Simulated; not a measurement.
# Ru2LiO6Ag3, PBE: a self-consistent calculation at fixed positions

Program: an electronic-structure code (development build), plane waves with its own PAW datasets. The cell is a slab in vacuum. It was generated, and needn't be a real material.

## Input

Lengths are in Å, energies in eV and positions fractional. Keys for the starting density, mixing and convergence are left out.

```yaml
crystal:
  lattice:
    - [5.257903, 0.0, 0.0]
    - [0.906044, -6.531597, 0.0]
    - [0.0, 0.0, 19.9769465]
  atoms:
    - { symbol: Ru, position: [0.974777, 0.131689, 0.52960338] }
    - { symbol: Ru, position: [0.483879, 0.057263, 0.45918363] }
    - { symbol: Li, position: [0.46711, 0.197555, 0.6024389] }
    - { symbol: O, position: [0.173798, 0.927121, 0.47071524] }
    - { symbol: O, position: [0.27371, 0.273171, 0.51697909] }
    - { symbol: O, position: [0.668857, 0.841642, 0.3975611] }
    - { symbol: O, position: [0.764669, 0.214722, 0.44180161] }
    - { symbol: O, position: [0.791863, 0.354077, 0.58776667] }
    - { symbol: O, position: [0.683282, 0.97942, 0.54011912] }
    - { symbol: Ag, position: [0.719929, 0.526204, 0.42102995] }
    - { symbol: Ag, position: [0.730159, 0.663777, 0.56452103] }
    - { symbol: Ag, position: [0.230879, 0.602601, 0.49387507] }
kpoints:
  mp_grid: { grid: [4, 3, 1], shift: [0.0, 0.5, 0.0] }
magnetization:
  spin_polarized: false
scf:
  occupations: { method: fermi_dirac }
hamiltonian:
  pseudopotentials: { kind: paw }
  xc: pbe
basis:
  ecutwfc: 420
```

## Result

- Free energy: -38128.1372 eV per cell, -3177.3448 eV per atom (its zero depends on the PAW datasets)
- Energy extrapolated to zero smearing: -38127.9418 eV per cell
- Valence electrons: 128
- k-points at the start of the run: 7
- Spin: not polarised

Electrons near each atom are the smooth valence density's integral over a sphere (radii in Å: Ru 1.40, Li 1.40, O 0.95, Ag 1.40). The spheres may overlap, only waves up to 11 Å⁻¹ are summed, and the values aren't ionic charges.

| Atom | Electrons |
|---|---|
| Ru 1 | 15.51 |
| Ru 2 | 15.51 |
| Li 3 | 2.83 |
| O 4 | 5.64 |
| O 5 | 5.68 |
| O 6 | 5.46 |
| O 7 | 5.60 |
| O 8 | 5.56 |
| O 9 | 5.70 |
| Ag 10 | 18.03 |
| Ag 11 | 18.06 |
| Ag 12 | 17.95 |

Long-wave Fourier components of the smooth valence density, as the integral over the cell of the density times exp(-iG·r), in electrons:

| h k l | d, Å | Re | Im |
|---|---|---|---|
| 0 0 1 | 19.977 | -119 | -3.26 |
| 0 0 2 | 9.989 | 93.7 | 5.11 |
| 0 0 3 | 6.659 | -60.4 | -4.82 |
| 0 1 0 | 6.532 | -5.41 | 2.70 |
| 0 1 1 | 6.208 | 6.04 | -1.90 |
| 0 1 -1 | 6.208 | 1.62 | -2.03 |
| 0 1 2 | 5.467 | -2.47 | -0.06 |
| 0 1 -2 | 5.467 | 3.16 | 0.22 |
| 1 0 0 | 5.208 | -6.62 | 26.8 |
| 1 0 1 | 5.040 | 5.72 | -15.3 |
| 1 0 -1 | 5.040 | 4.54 | -27.3 |
| 0 0 4 | 4.994 | 27.6 | 2.63 |
| 0 1 3 | 4.663 | -4.50 | 2.30 |
| 0 1 -3 | 4.663 | -6.87 | 2.03 |

This state isn't known to be the ground state.
